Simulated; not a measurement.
# Pt4Y2, PBE: a self-consistent calculation at fixed positions

Program: an electronic-structure code (development build), plane waves with its own PAW datasets. The cell is strained, with displaced atoms. It was generated, and needn't be a real material.

## Input

Lengths are in Å, energies in eV and positions fractional. Keys for the starting density, mixing and convergence are left out.

```yaml
crystal:
  lattice:
    - [-0.070173, 3.773176, 3.701725]
    - [3.768943, -0.065474, 3.697027]
    - [3.869257, 3.868792, -0.165788]
  atoms:
    - { symbol: Pt, position: [0.613369, 0.689097, 0.578386] }
    - { symbol: Pt, position: [0.063804, 0.651465, 0.652641] }
    - { symbol: Pt, position: [0.603959, 0.595332, 0.084237] }
    - { symbol: Pt, position: [0.612599, 0.103172, 0.653061] }
    - { symbol: "Y", position: [0.020176, 0.93286, 0.033951] }
    - { symbol: "Y", position: [0.232057, 0.266797, 0.226789] }
kpoints:
  mp_grid: { grid: [4, 4, 4], shift: [0.5, 0.5, 0.5] }
magnetization:
  spin_polarized: false
scf:
  occupations: { method: fermi_dirac }
  lower_state_search: "off"
hamiltonian:
  pseudopotentials: { kind: paw }
  xc: pbe
basis:
  ecutwfc: 420
```

## Result

- Free energy: -57793.5547 eV per cell, -9632.2591 eV per atom (its zero depends on the PAW datasets)
- Energy extrapolated to zero smearing: -57793.5011 eV per cell
- Valence electrons: 94
- k-points at the start of the run: 32
- Spin: not polarised

Electrons near each atom are the smooth valence density's integral over a sphere (radii in Å: Pt 1.40, Y 1.40). The spheres may overlap, only waves up to 11 Å⁻¹ are summed, and the values aren't ionic charges.

| Atom | Electrons |
|---|---|
| Pt 1 | 17.30 |
| Pt 2 | 17.28 |
| Pt 3 | 17.22 |
| Pt 4 | 17.25 |
| Y 5 | 9.02 |
| Y 6 | 8.95 |

Long-wave Fourier components of the smooth valence density, as its integral over the cell times exp(-iG·r), in electrons:

| h k l | d, Å | Re | Im |
|---|---|---|---|
| 0 0 1 | 4.562 | -8.13 | 13.8 |
| 1 0 0 | 4.412 | -11.4 | 13.1 |
| 0 1 0 | 4.405 | -7.87 | 19.7 |
| 1 1 1 | 4.304 | -5.40 | -16.8 |
| 0 1 1 | 3.851 | -11.0 | 0.68 |
| 1 0 1 | 3.851 | -4.44 | -4.28 |
| 1 1 0 | 3.777 | -5.95 | 2.69 |
| 1 0 -1 | 2.759 | 10.4 | -3.55 |
| 0 1 -1 | 2.755 | 6.40 | -7.09 |
| 1 1 2 | 2.732 | 12.4 | -11.8 |
| 1 -1 0 | 2.715 | 8.69 | -2.03 |
| 2 1 1 | 2.642 | 7.13 | 3.97 |
| 1 2 1 | 2.639 | 6.54 | 10.2 |
| 0 1 2 | 2.361 | 9.50 | 16.5 |

This state isn't known to be the ground state.
